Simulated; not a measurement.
# C4Ho2H2, PBE: a self-consistent calculation at fixed positions

Program: an electronic-structure code (development build), plane waves with its own PAW datasets. The cell is a known structure type with other elements put in, then strained and with its atoms displaced. It was generated, and needn't be a real material.

## Input

Lengths are in Å, energies in eV and positions fractional. Keys for the starting density, mixing and convergence are left out.

```yaml
crystal:
  lattice:
    - [5.964046, -0.047109, -0.010851]
    - [-0.028731, 3.641263, -0.004147]
    - [-1.441361, 0.006657, 4.093743]
  atoms:
    - { symbol: C, position: [0.576175, 0.75236, 0.755038] }
    - { symbol: C, position: [0.411449, 0.232079, 0.233307] }
    - { symbol: Ho, position: [0.1807, 0.731978, 0.306646] }
    - { symbol: Ho, position: [0.801278, 0.240794, 0.67107] }
    - { symbol: C, position: [0.073007, 0.756285, 0.771252] }
    - { symbol: C, position: [0.937006, 0.246186, 0.220218] }
    - { symbol: H, position: [0.577404, 0.731591, 0.999177] }
    - { symbol: H, position: [0.423148, 0.241494, 0.015653] }
kpoints:
  mp_grid: { grid: [3, 5, 5], shift: [0.5, 0.0, 0.0] }
magnetization:
  spin_polarized: false
scf:
  occupations: { method: fermi_dirac }
  lower_state_search: "off"
hamiltonian:
  pseudopotentials: { kind: paw }
  xc: pbe
basis:
  ecutwfc: 420
```

## Result

- Free energy: -23659.9848 eV per cell, -2957.4981 eV per atom (its zero depends on the PAW datasets)
- Energy extrapolated to zero smearing: -23659.5596 eV per cell
- Valence electrons: 60
- k-points at the start of the run: 38
- Spin: not polarised

Electrons near each atom are the smooth valence density's integral over a sphere (radii in Å: C 1.06, Ho 1.40, H 0.66). The spheres may overlap, only waves up to 11 Å⁻¹ are summed, and the values aren't ionic charges.

| Atom | Electrons |
|---|---|
| C 1 | 3.74 |
| C 2 | 3.84 |
| Ho 3 | 19.45 |
| Ho 4 | 19.35 |
| C 5 | 3.53 |
| C 6 | 3.57 |
| H 7 | 0.90 |
| H 8 | 1.03 |

Long-wave Fourier components of the smooth valence density, as its integral over the cell times exp(-iG·r), in electrons:

| h k l | d, Å | Re | Im |
|---|---|---|---|
| 1 0 0 | 5.621 | 12.2 | 0.31 |
| 0 0 1 | 4.091 | -10.4 | -0.97 |
| 1 0 -1 | 4.004 | 22.0 | -0.24 |
| 0 1 0 | 3.641 | -0.34 | -0.08 |
| 1 -1 0 | 3.078 | -25.0 | 0.70 |
| 1 1 0 | 3.034 | 23.7 | 3.22 |
| 1 0 1 | 2.882 | -27.2 | -3.47 |
| 2 0 0 | 2.811 | -12.9 | -2.10 |
| 2 0 -1 | 2.792 | 18.1 | 1.20 |
| 0 1 -1 | 2.723 | -14.3 | -0.45 |
| 0 1 1 | 2.717 | 14.6 | 3.17 |
| 1 -1 -1 | 2.706 | 18.0 | -1.76 |
| 1 1 -1 | 2.682 | -18.6 | -1.83 |
| 1 -1 1 | 2.270 | 1.90 | -0.06 |

This state isn't known to be the ground state.
